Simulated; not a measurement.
# BiTe2Zn, PBE with spin-orbit coupling: a self-consistent calculation at fixed positions

Program: an electronic-structure code (development build), plane waves with its own PAW datasets. The cell is a known structure type with other elements put in, at an estimated volume. It was generated, and needn't be a real material.

## Input

Lengths are in Å, energies in eV and positions fractional. Keys for the starting density, mixing and convergence are left out.

```yaml
crystal:
  lattice:
    - [1.193592, -4.121814, 0.0]
    - [1.193592, -1.888087, -3.663943]
    - [7.713654, 0.0, 0.0]
  atoms:
    - { symbol: Bi, position: [0.5, 0.5, 0.5] }
    - { symbol: Te, position: [0.75, 0.75, 0.75] }
    - { symbol: Te, position: [0.25, 0.25, 0.25] }
    - { symbol: Zn, position: [0.0, 0.0, 0.0] }
kpoints:
  mp_grid: { grid: [5, 5, 3], shift: [0.5, 0.5, 0.5] }
magnetization:
  noncollinear: true
  spin_orbit: true
scf:
  occupations: { method: fermi_dirac }
hamiltonian:
  pseudopotentials: { kind: paw_fr }
  xc: pbe
basis:
  ecutwfc: 420
```

## Result

- Free energy: -29723.0924 eV per cell, -7430.7731 eV per atom (its zero depends on the PAW datasets)
- Energy extrapolated to zero smearing: -29723.0513 eV per cell
- Valence electrons: 59
- k-points at the start of the run: 24
- Spin: spinor wavefunctions, with every site's spin moment under 0.01 μB

Electrons near each atom are the smooth valence density's integral over a sphere (radii in Å: Bi 1.40, Te 1.40, Zn 1.40). The spheres may overlap, only waves up to 11 Å⁻¹ are summed, and the values aren't ionic charges.

| Atom | Electrons |
|---|---|
| Bi 1 | 12.80 |
| Te 2 | 14.09 |
| Te 3 | 14.09 |
| Zn 4 | 10.89 |

Long-wave Fourier components of the smooth valence density, as its integral over the cell times exp(-iG·r), in electrons:

| h k l | d, Å | Re | Im |
|---|---|---|---|
| 0 0 1 | 7.305 | -2.02 | 0.00 |
| 0 1 0 | 3.664 | -0.23 | 0.00 |
| 1 0 0 | 3.664 | -0.23 | 0.00 |
| 1 1 1 | 3.664 | -0.22 | 0.00 |
| 0 0 2 | 3.652 | -3.17 | 0.00 |
| 0 1 1 | 3.519 | -3.02 | 0.00 |
| 1 0 1 | 3.519 | -3.02 | 0.00 |
| 1 1 0 | 3.519 | -3.04 | 0.00 |
| 1 1 2 | 3.075 | 35.7 | 0.00 |
| 0 1 -1 | 3.075 | 35.7 | 0.00 |
| 1 0 -1 | 3.075 | 35.7 | 0.00 |
| 0 1 2 | 2.834 | 0.74 | 0.00 |
| 1 0 2 | 2.834 | 0.74 | 0.00 |
| 1 1 -1 | 2.834 | 0.75 | 0.00 |

This state isn't known to be the ground state.
